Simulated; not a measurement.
# Cs2Ge2, r2SCAN0: a self-consistent calculation at fixed positions

Program: an electronic-structure code (development build), plane waves with its own PAW datasets. The cell is a known structure type with other elements put in, at an estimated volume. It was generated, and needn't be a real material.

## Input

Lengths are in Å, energies in eV and positions fractional. Keys for the starting density, mixing and convergence are left out.

```yaml
crystal:
  lattice:
    - [5.2116, 0.0, 0.0]
    - [2.6058, -6.153542, 0.0]
    - [0.0, 0.0, -4.430427]
  atoms:
    - { symbol: Cs, position: [0.14, 0.72, 0.75] }
    - { symbol: Cs, position: [0.86, 0.28, 0.25] }
    - { symbol: Ge, position: [0.436, 0.128, 0.75] }
    - { symbol: Ge, position: [0.564, 0.872, 0.25] }
kpoints:
  mp_grid: { grid: [2, 2, 3], shift: [0, 0, 0] }
magnetization:
  spin_polarized: false
scf:
  occupations: { method: gaussian, width: 0.0358 }
hamiltonian:
  pseudopotentials: { kind: paw }
  xc: r2scan0
basis:
  ecutwfc: 500
```

## Result

The hybrid ran on the mesh above. Its free energy and density were then corrected to a 4×3×4 mesh, by adding the change that an r2SCAN run showed between the two meshes.

- Free energy: -19975.8302 eV per cell, -4993.9575 eV per atom (its zero depends on the PAW datasets)
- Valence electrons: 46
- k-points at the start of the run: 6
- Spin: not polarised

Electrons near each atom are the smooth valence density's integral over a sphere (radii in Å: Cs 1.40, Ge 1.40). The spheres may overlap, only waves up to 11 Å⁻¹ are summed, and the values aren't ionic charges.

| Atom | Electrons |
|---|---|
| Cs 1 | 6.71 |
| Cs 2 | 6.71 |
| Ge 3 | 12.75 |
| Ge 4 | 12.75 |

Long-wave Fourier components of the smooth valence density, as its integral over the cell times exp(-iG·r), in electrons:

| h k l | d, Å | Re | Im |
|---|---|---|---|
| 0 1 0 | 6.154 | 15.1 | 0.00 |
| 1 0 0 | 4.799 | -14.9 | 0.00 |
| 1 1 0 | 4.799 | -14.9 | 0.00 |
| 0 1 1 | 3.595 | 7.40 | 0.00 |
| 0 1 -1 | 3.595 | -7.40 | 0.00 |
| 1 0 1 | 3.255 | 13.5 | 0.00 |
| 1 0 -1 | 3.255 | -13.5 | 0.00 |
| 1 1 1 | 3.255 | -13.5 | 0.00 |
| 1 1 -1 | 3.255 | 13.5 | 0.00 |
| 1 2 0 | 3.224 | -13.0 | 0.00 |
| 1 -1 0 | 3.224 | -13.0 | 0.00 |
| 0 2 0 | 3.077 | -6.69 | 0.00 |
| 1 2 1 | 2.607 | -18.5 | 0.00 |
| 1 2 -1 | 2.607 | 18.5 | 0.00 |

This state isn't known to be the ground state.
